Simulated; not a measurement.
# Sm2Cs2Se6Zn2, PBE: a self-consistent calculation at fixed positions

Program: an electronic-structure code (development build), plane waves with its own PAW datasets. The cell is disordered. It was generated, and needn't be a real material.

## Input

Lengths are in Å, energies in eV and positions fractional. Keys for the starting density, mixing and convergence are left out.

```yaml
crystal:
  lattice:
    - [7.73373, 0.225571, -0.093933]
    - [-0.755443, 7.831028, -0.165582]
    - [0.648067, 0.388328, 6.481549]
  atoms:
    - { symbol: Sm, position: [0.163771, 0.787777, 0.110157] }
    - { symbol: Sm, position: [0.539152, 0.005868, 0.539375] }
    - { symbol: Cs, position: [0.728356, 0.477702, 0.379193] }
    - { symbol: Cs, position: [0.22488, 0.292129, 0.214197] }
    - { symbol: Se, position: [0.823238, 0.867152, 0.891868] }
    - { symbol: Se, position: [0.606531, 0.563636, 0.88902] }
    - { symbol: Se, position: [0.88074, 0.288375, 0.896516] }
    - { symbol: Se, position: [0.15024, 0.112422, 0.745637] }
    - { symbol: Se, position: [0.29323, 0.435556, 0.701992] }
    - { symbol: Se, position: [0.198689, 0.752893, 0.622139] }
    - { symbol: Zn, position: [0.944792, 0.940519, 0.493907] }
    - { symbol: Zn, position: [0.597678, 0.088199, 0.051921] }
kpoints:
  mp_grid: { grid: [3, 3, 3], shift: [0.0, 0.5, 0.0] }
magnetization:
  spin_polarized: false
scf:
  occupations: { method: fermi_dirac }
  lower_state_search: "off"
hamiltonian:
  pseudopotentials: { kind: paw }
  xc: pbe
basis:
  ecutwfc: 420
```

## Result

- Free energy: -67278.3858 eV per cell, -5606.5321 eV per atom (its zero depends on the PAW datasets)
- Energy extrapolated to zero smearing: -67277.4401 eV per cell
- Valence electrons: 170
- k-points at the start of the run: 14
- Spin: not polarised

Electrons near each atom are the smooth valence density's integral over a sphere (radii in Å: Sm 1.40, Cs 1.40, Se 1.40, Zn 1.40). The spheres may overlap, only waves up to 11 Å⁻¹ are summed, and the values aren't ionic charges.

| Atom | Electrons |
|---|---|
| Sm 1 | 13.61 |
| Sm 2 | 13.60 |
| Cs 3 | 6.70 |
| Cs 4 | 6.71 |
| Se 5 | 14.87 |
| Se 6 | 14.75 |
| Se 7 | 14.82 |
| Se 8 | 14.90 |
| Se 9 | 14.83 |
| Se 10 | 14.94 |
| Zn 11 | 11.12 |
| Zn 12 | 11.03 |

Long-wave Fourier components of the smooth valence density, as the integral over the cell of the density times exp(-iG·r), in electrons:

| h k l | d, Å | Re | Im |
|---|---|---|---|
| 0 1 0 | 7.847 | 18.9 | 4.97 |
| 1 0 0 | 7.688 | 10.5 | -6.12 |
| 0 0 1 | 6.496 | 12.3 | 45.5 |
| 1 -1 0 | 5.693 | 8.88 | 1.06 |
| 1 1 0 | 5.310 | 18.2 | 11.3 |
| 1 0 1 | 5.201 | 8.67 | 28.8 |
| 0 1 1 | 5.092 | -6.25 | -9.37 |
| 0 1 -1 | 4.920 | -11.7 | -4.00 |
| 1 0 -1 | 4.753 | -5.66 | 17.3 |
| 1 -1 1 | 4.374 | -11.7 | 24.6 |
| 1 1 1 | 4.298 | 9.72 | -3.39 |
| 1 -1 -1 | 4.195 | 17.7 | -19.3 |
| 1 1 -1 | 3.947 | -3.37 | -15.2 |
| 0 2 0 | 3.923 | 7.47 | 12.4 |

This state isn't known to be the ground state. Spin polarisation was switched off, and a magnetic state may lie much lower.
